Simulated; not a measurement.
# N4O4S6, BLYP: a self-consistent calculation at fixed positions

Program: an electronic-structure code (development build), plane waves with its own PAW datasets. The cell is a known structure type with other elements put in, at an estimated volume, with no exact symmetry. It was generated, and needn't be a real material.

## Input

Lengths are in Å, energies in eV and positions fractional. Keys for the starting density, mixing and convergence are left out.

```yaml
crystal:
  lattice:
    - [-6.71911583, -0.01398996, -0.01349589]
    - [-0.00932697, -4.51453038, 0.00504935]
    - [-0.96800968, 2.24612846, 8.41774067]
  atoms:
    - { symbol: "N", position: [0.879084, 0.214256, 0.310916] }
    - { symbol: "N", position: [0.609288, 0.870338, 0.685592] }
    - { symbol: "N", position: [0.104185, 0.809887, 0.68234] }
    - { symbol: "N", position: [0.363457, 0.098895, 0.315203] }
    - { symbol: O, position: [0.810504, 0.709299, 0.133873] }
    - { symbol: O, position: [0.668469, 0.560411, 0.879417] }
    - { symbol: O, position: [0.187558, 0.301064, 0.865568] }
    - { symbol: O, position: [0.329535, 0.445569, 0.147785] }
    - { symbol: S, position: [0.760407, 0.825813, 0.99379] }
    - { symbol: S, position: [0.251734, 0.121646, 0.01419] }
    - { symbol: S, position: [0.862298, 0.891138, 0.322025] }
    - { symbol: S, position: [0.623312, 0.558362, 0.69828] }
    - { symbol: S, position: [0.125384, 0.110468, 0.667414] }
    - { symbol: S, position: [0.369845, 0.470411, 0.298318] }
kpoints:
  mp_grid: { grid: [3, 4, 2], shift: [0.0, 0.5, 0.5] }
magnetization:
  spin_polarized: false
scf:
  occupations: { method: fermi_dirac }
  lower_state_search: "off"
hamiltonian:
  pseudopotentials: { kind: paw }
  xc: blyp
basis:
  ecutwfc: 420
```

## Result

- Free energy: -9239.1685 eV per cell, -659.9406 eV per atom (its zero depends on the PAW datasets)
- Energy extrapolated to zero smearing: -9239.1522 eV per cell
- Valence electrons: 80
- k-points at the start of the run: 12
- Spin: not polarised

Electrons near each atom are the smooth valence density's integral over a sphere (radii in Å: N 1.02, O 0.95, S 1.32). The spheres may overlap, only waves up to 11 Å⁻¹ are summed, and the values aren't ionic charges.

| Atom | Electrons |
|---|---|
| N 1 | 4.96 |
| N 2 | 5.08 |
| N 3 | 5.14 |
| N 4 | 4.63 |
| O 5 | 5.97 |
| O 6 | 6.01 |
| O 7 | 5.65 |
| O 8 | 6.17 |
| S 9 | 7.03 |
| S 10 | 5.51 |
| S 11 | 6.35 |
| S 12 | 6.74 |
| S 13 | 6.43 |
| S 14 | 7.29 |

Long-wave Fourier components of the smooth valence density, as its integral over the cell times exp(-iG·r), in electrons:

| h k l | d, Å | Re | Im |
|---|---|---|---|
| 0 0 1 | 8.422 | 10.1 | -1.18 |
| 1 0 0 | 6.676 | -0.78 | -0.12 |
| 1 0 1 | 5.545 | -2.24 | 0.93 |
| 1 0 -1 | 4.966 | -0.72 | 0.83 |
| 0 1 0 | 4.363 | -0.59 | 1.99 |
| 0 1 -1 | 4.358 | -1.87 | 0.49 |
| 0 0 2 | 4.211 | -16.2 | -0.64 |
| 1 0 2 | 3.758 | 0.26 | 0.95 |
| 1 1 0 | 3.709 | -11.0 | -2.12 |
| 1 -1 1 | 3.693 | 14.8 | -0.41 |
| 1 1 -1 | 3.608 | -24.6 | 0.17 |
| 1 -1 0 | 3.598 | 27.3 | -0.04 |
| 0 1 1 | 3.522 | -12.8 | 0.88 |
| 0 1 -2 | 3.514 | -10.2 | 1.54 |

This state isn't known to be the ground state.
